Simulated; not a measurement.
# RuHf, r2SCAN: a self-consistent calculation at fixed positions

Program: an electronic-structure code (development build), plane waves with its own PAW datasets. The cell is a known structure type with other elements put in, at an estimated volume. It was generated, and needn't be a real material.

## Input

Lengths are in Å, energies in eV and positions fractional. Keys for the starting density, mixing and convergence are left out.

```yaml
crystal:
  lattice:
    - [3.393258, 0.0, 0.0]
    - [0.0, 3.393258, 0.0]
    - [0.0, 0.0, 3.393258]
  atoms:
    - { symbol: Ru, position: [0.0, 0.0, 0.0] }
    - { symbol: Hf, position: [0.5, 0.5, 0.5] }
kpoints:
  mp_grid: { grid: [5, 5, 5], shift: [0.0, 0.0, 0.0] }
magnetization:
  spin_polarized: false
scf:
  occupations: { method: fermi_dirac }
  lower_state_search: "off"
hamiltonian:
  pseudopotentials: { kind: paw }
  xc: r2scan
basis:
  ecutwfc: 500
```

## Result

- Free energy: -21625.1244 eV per cell, -10812.5622 eV per atom (its zero depends on the PAW datasets)
- Energy extrapolated to zero smearing: -21625.1201 eV per cell
- Valence electrons: 42
- k-points at the start of the run: 10
- Spin: not polarised

Electrons near each atom are the smooth valence density's integral over a sphere (radii in Å: Ru 1.40, Hf 1.40). The spheres may overlap, only waves up to 11 Å⁻¹ are summed, and the values aren't ionic charges.

| Atom | Electrons |
|---|---|
| Ru 1 | 15.03 |
| Hf 2 | 23.81 |

Long-wave Fourier components of the smooth valence density, as its integral over the cell times exp(-iG·r), in electrons:

| h k l | d, Å | Re | Im |
|---|---|---|---|
| 0 0 1 | 3.393 | -7.94 | 0.00 |
| 0 1 0 | 3.393 | -7.94 | 0.00 |
| 1 0 0 | 3.393 | -7.94 | 0.00 |
| 0 1 1 | 2.399 | 22.1 | 0.00 |
| 0 1 -1 | 2.399 | 22.1 | 0.00 |
| 1 0 1 | 2.399 | 22.1 | 0.00 |
| 1 0 -1 | 2.399 | 22.1 | 0.00 |
| 1 1 0 | 2.399 | 22.1 | 0.00 |
| 1 -1 0 | 2.399 | 22.1 | 0.00 |
| 1 1 1 | 1.959 | -6.39 | 0.00 |
| 1 1 -1 | 1.959 | -6.39 | 0.00 |
| 1 -1 1 | 1.959 | -6.39 | 0.00 |
| 1 -1 -1 | 1.959 | -6.39 | 0.00 |
| 0 0 2 | 1.697 | 13.9 | 0.00 |

This state isn't known to be the ground state.
